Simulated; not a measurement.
# Ni2F6, PBE: a self-consistent calculation at fixed positions

Program: an electronic-structure code (development build), plane waves with its own PAW datasets. The cell is a known structure type with other elements put in, then strained and with its atoms displaced. It was generated, and needn't be a real material.

## Input

Lengths are in Å, energies in eV and positions fractional. Keys for the starting density, mixing and convergence are left out.

```yaml
crystal:
  lattice:
    - [4.787632, -0.018821, 0.086247]
    - [-2.410116, 4.157622, -0.060077]
    - [-2.319475, 1.374041, 4.486163]
  atoms:
    - { symbol: Ni, position: [0.490378, 0.504281, 0.493935] }
    - { symbol: F, position: [0.259254, 0.160833, 0.737752] }
    - { symbol: F, position: [0.938675, 0.390357, 0.754437] }
    - { symbol: F, position: [0.654113, 0.756411, 0.791692] }
    - { symbol: F, position: [0.776249, 0.89615, 0.248532] }
    - { symbol: F, position: [0.10779, 0.597695, 0.260695] }
    - { symbol: F, position: [0.3941, 0.238528, 0.249079] }
    - { symbol: Ni, position: [0.984325, 0.979446, 0.003186] }
kpoints:
  mp_grid: { grid: [5, 5, 4], shift: [0.0, 0.5, 0.0] }
magnetization:
  spin_polarized: true
  magnetic_field: -2.97
scf:
  occupations: { method: gaussian, width: 0.0125 }
hamiltonian:
  pseudopotentials: { kind: paw }
  xc: pbe
basis:
  ecutwfc: 420
```

## Result

- Free energy: -16524.5609 eV per cell, -2065.5701 eV per atom (its zero depends on the PAW datasets)
- Energy extrapolated to zero smearing: -16524.5609 eV per cell
- Valence electrons: 78
- k-points at the start of the run: 51
- Spin: collinear
- Total spin moment of the cell: about -2.0 μB

Electrons near each atom are the smooth valence density's integral over a sphere (radii in Å: Ni 1.38, F 0.96). The spheres may overlap, only waves up to 11 Å⁻¹ are summed, and the values aren't ionic charges. The spin moments are the program's own, from other spheres that don't overlap.

| Atom | Electrons | Spin moment, μB |
|---|---|---|
| Ni 1 | 18.09 | -1.33 |
| F 2 | 6.73 | -0.05 |
| F 3 | 6.63 | -0.05 |
| F 4 | 6.79 | -0.03 |
| F 5 | 6.72 | -0.06 |
| F 6 | 6.67 | -0.07 |
| F 7 | 6.66 | -0.09 |
| Ni 8 | 19.21 | -0.19 |

Long-wave Fourier components of the smooth valence density, as its integral over the cell times exp(-iG·r), in electrons:

| h k l | d, Å | Re | Im |
|---|---|---|---|
| 0 0 1 | 4.533 | 0.99 | -1.12 |
| 1 0 0 | 3.983 | 2.71 | 0.18 |
| 0 1 0 | 3.976 | -1.09 | 0.42 |
| 1 -1 -1 | 3.939 | 3.49 | -1.66 |
| 1 -1 0 | 3.604 | 34.0 | 2.20 |
| 0 1 1 | 3.529 | 32.4 | 1.81 |
| 1 0 -1 | 3.490 | 29.6 | 3.06 |
| 1 0 1 | 2.660 | 21.9 | 4.86 |
| 0 1 -1 | 2.639 | 21.3 | 3.65 |
| 1 -1 -2 | 2.588 | 22.5 | -0.89 |
| 1 -2 -1 | 2.402 | 13.0 | 0.91 |
| 2 -1 -1 | 2.393 | 11.6 | 4.22 |
| 1 1 0 | 2.386 | 6.41 | 6.31 |
| 1 -1 1 | 2.313 | -0.82 | 0.47 |

This state isn't known to be the ground state.
